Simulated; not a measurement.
# Ni2Cr4, RPBE: a self-consistent calculation at fixed positions

Program: an electronic-structure code (development build), plane waves with its own PAW datasets. The cell is a known structure type with other elements put in, at an estimated volume. It was generated, and needn't be a real material.

## Input

Lengths are in Å, energies in eV and positions fractional. Keys for the starting density, mixing and convergence are left out.

```yaml
crystal:
  lattice:
    - [0.0, 4.114277, 4.114277]
    - [4.114277, 0.0, 4.114277]
    - [4.114277, 4.114277, 0.0]
  atoms:
    - { symbol: Ni, position: [0.0, 0.0, 0.0] }
    - { symbol: Ni, position: [0.25, 0.25, 0.25] }
    - { symbol: Cr, position: [0.625, 0.625, 0.625] }
    - { symbol: Cr, position: [0.125, 0.625, 0.625] }
    - { symbol: Cr, position: [0.625, 0.625, 0.125] }
    - { symbol: Cr, position: [0.625, 0.125, 0.625] }
kpoints:
  mp_grid: { grid: [4, 4, 4], shift: [0.0, 0.0, 0.0] }
magnetization:
  spin_polarized: false
scf:
  occupations: { method: fermi_dirac }
  lower_state_search: "off"
hamiltonian:
  pseudopotentials: { kind: paw }
  xc: rpbe
basis:
  ecutwfc: 420
```

## Result

- Free energy: -25205.7555 eV per cell, -4200.9592 eV per atom (its zero depends on the PAW datasets)
- Energy extrapolated to zero smearing: -25205.4744 eV per cell
- Valence electrons: 92
- k-points at the start of the run: 8
- Spin: not polarised

Electrons near each atom are the smooth valence density's integral over a sphere (radii in Å: Ni 1.38, Cr 1.40). The spheres may overlap, only waves up to 11 Å⁻¹ are summed, and the values aren't ionic charges.

| Atom | Electrons |
|---|---|
| Ni 1 | 16.80 |
| Ni 2 | 16.80 |
| Cr 3 | 12.75 |
| Cr 4 | 12.75 |
| Cr 5 | 12.75 |
| Cr 6 | 12.75 |

Long-wave Fourier components of the smooth valence density, as its integral over the cell times exp(-iG·r), in electrons:

| h k l | d, Å | Re | Im |
|---|---|---|---|
| 0 0 1 | 4.751 | -0.58 | 0.58 |
| 0 1 0 | 4.751 | -0.58 | 0.58 |
| 1 0 0 | 4.751 | -0.58 | 0.58 |
| 1 1 1 | 4.751 | -0.58 | -0.58 |
| 0 1 -1 | 2.909 | 26.9 | 0.00 |
| 1 0 -1 | 2.909 | 26.9 | 0.00 |
| 1 1 2 | 2.909 | 26.9 | 0.00 |
| 1 2 1 | 2.909 | 26.9 | 0.00 |
| 1 -1 0 | 2.909 | 26.9 | 0.00 |
| 2 1 1 | 2.909 | 26.9 | 0.00 |
| 0 1 2 | 2.481 | 23.5 | 23.5 |
| 0 2 1 | 2.481 | 23.5 | 23.5 |
| 1 0 2 | 2.481 | 23.5 | 23.5 |
| 1 1 -1 | 2.481 | 23.5 | -23.5 |

This state isn't known to be the ground state.
